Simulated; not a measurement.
# C2CuRb, a composed functional: a self-consistent calculation at fixed positions

Program: an electronic-structure code (development build), plane waves with its own PAW datasets. The cell is strained, with displaced atoms. It was generated, and needn't be a real material.

## Input

Lengths are in Å, energies in eV and positions fractional. Keys for the starting density, mixing and convergence are left out.

```yaml
crystal:
  lattice:
    - [4.566735, 0.006006, -0.009013]
    - [0.006006, 4.636982, -0.005552]
    - [-0.009936, -0.006121, 5.107051]
  atoms:
    - { symbol: C, position: [0.995509, 0.017604, 0.367925] }
    - { symbol: C, position: [0.001989, 0.982379, 0.623695] }
    - { symbol: Cu, position: [0.008452, 0.009282, 0.9893] }
    - { symbol: Rb, position: [0.503301, 0.495782, 0.514666] }
kpoints:
  mp_grid: { grid: [3, 2, 2], shift: [0, 0, 0] }
magnetization:
  spin_polarized: false
scf:
  occupations: { method: fermi_dirac }
hamiltonian:
  pseudopotentials: { kind: paw }
  xc:
    exchange: pbe
    correlation: pbe
    exx: { coeff: 0.467, omega: 0.106 }
basis:
  ecutwfc: 420
```

## Result

The hybrid ran on the mesh above. Its free energy and density were then corrected to a 4×4×4 mesh, by adding the change that a PBE run showed between the two meshes.

- Free energy: -10396.1500 eV per cell, -2599.0375 eV per atom (its zero depends on the PAW datasets)
- Valence electrons: 36
- k-points at the start of the run: 8
- Spin: not polarised

Electrons near each atom are the smooth valence density's integral over a sphere (radii in Å: C 1.06, Cu 1.40, Rb 1.40). The spheres may overlap, only waves up to 11 Å⁻¹ are summed, and the values aren't ionic charges.

| Atom | Electrons |
|---|---|
| C 1 | 4.08 |
| C 2 | 4.13 |
| Cu 3 | 18.83 |
| Rb 4 | 7.46 |

Long-wave Fourier components of the smooth valence density, as its integral over the cell times exp(-iG·r), in electrons:

| h k l | d, Å | Re | Im |
|---|---|---|---|
| 0 0 1 | 5.107 | 5.73 | 1.64 |
| 0 1 0 | 4.637 | 17.2 | -1.14 |
| 1 0 0 | 4.567 | 17.2 | -0.71 |
| 0 1 -1 | 3.437 | 17.0 | -1.27 |
| 0 1 1 | 3.429 | 16.2 | -0.28 |
| 1 0 -1 | 3.411 | 16.4 | -1.43 |
| 1 0 1 | 3.398 | 16.6 | -0.44 |
| 1 1 0 | 3.258 | 24.7 | -1.62 |
| 1 -1 0 | 3.249 | 24.8 | -0.10 |
| 1 1 -1 | 2.752 | 7.56 | -2.82 |
| 1 -1 -1 | 2.743 | 7.10 | -0.99 |
| 1 1 1 | 2.741 | 7.23 | -0.39 |
| 1 -1 1 | 2.740 | 7.91 | 1.46 |
| 0 0 2 | 2.554 | 16.5 | 1.19 |

This state isn't known to be the ground state.
